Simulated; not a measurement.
# Tl2Pd2I6, r2SCAN: a self-consistent calculation at fixed positions

Program: an electronic-structure code (development build), plane waves with its own PAW datasets. The cell is a known structure type with other elements put in, at an estimated volume. It was generated, and needn't be a real material.

## Input

Lengths are in Å, energies in eV and positions fractional. Keys for the starting density, mixing and convergence are left out.

```yaml
crystal:
  lattice:
    - [7.772226, 0.0, 0.0]
    - [-3.886113, 6.730948, 0.0]
    - [0.0, 0.0, 6.511168]
  atoms:
    - { symbol: Tl, position: [0.3333, 0.6667, 0.75] }
    - { symbol: Tl, position: [0.6666, 0.3333, 0.25] }
    - { symbol: Pd, position: [0.0, 0.0, 0.0] }
    - { symbol: Pd, position: [0.0, 0.0, 0.5] }
    - { symbol: I, position: [0.15948, 0.31895, 0.25] }
    - { symbol: I, position: [0.84053, 0.15948, 0.75] }
    - { symbol: I, position: [0.68105, 0.84053, 0.25] }
    - { symbol: I, position: [0.84052, 0.68105, 0.75] }
    - { symbol: I, position: [0.15947, 0.84052, 0.25] }
    - { symbol: I, position: [0.31895, 0.15947, 0.75] }
kpoints:
  mp_grid: { grid: [3, 3, 3], shift: [0.0, 0.0, 0.0] }
magnetization:
  spin_polarized: false
scf:
  occupations: { method: fermi_dirac }
  lower_state_search: "off"
hamiltonian:
  pseudopotentials: { kind: paw }
  xc: r2scan
basis:
  ecutwfc: 500
```

## Result

- Free energy: -82059.7951 eV per cell, -8205.9795 eV per atom (its zero depends on the PAW datasets)
- Energy extrapolated to zero smearing: -82059.6640 eV per cell
- Valence electrons: 164
- k-points at the start of the run: 8
- Spin: not polarised

Electrons near each atom are the smooth valence density's integral over a sphere (radii in Å: Tl 1.40, Pd 1.40, I 1.40). The spheres may overlap, only waves up to 11 Å⁻¹ are summed, and the values aren't ionic charges.

| Atom | Electrons |
|---|---|
| Tl 1 | 11.08 |
| Tl 2 | 11.08 |
| Pd 3 | 17.38 |
| Pd 4 | 17.38 |
| I 5 | 15.12 |
| I 6 | 15.12 |
| I 7 | 15.12 |
| I 8 | 15.12 |
| I 9 | 15.12 |
| I 10 | 15.12 |

Long-wave Fourier components of the smooth valence density, as its integral over the cell times exp(-iG·r), in electrons:

| h k l | d, Å | Re | Im |
|---|---|---|---|
| 0 1 0 | 6.731 | 41.4 | 0.00 |
| 1 0 0 | 6.731 | 41.4 | 0.00 |
| 1 -1 0 | 6.731 | 41.4 | 0.00 |
| 0 1 1 | 4.680 | 4.20 | 0.00 |
| 0 1 -1 | 4.680 | -4.20 | 0.00 |
| 1 0 1 | 4.680 | -4.20 | 0.01 |
| 1 0 -1 | 4.680 | 4.20 | -0.01 |
| 1 -1 1 | 4.680 | 4.20 | -0.01 |
| 1 -1 -1 | 4.680 | -4.20 | 0.01 |
| 1 1 0 | 3.886 | 20.4 | 0.01 |
| 1 -2 0 | 3.886 | 20.4 | 0.01 |
| 2 -1 0 | 3.886 | 20.4 | 0.01 |
| 0 2 0 | 3.365 | -15.4 | 0.00 |
| 2 0 0 | 3.365 | -15.4 | 0.00 |

This state isn't known to be the ground state.
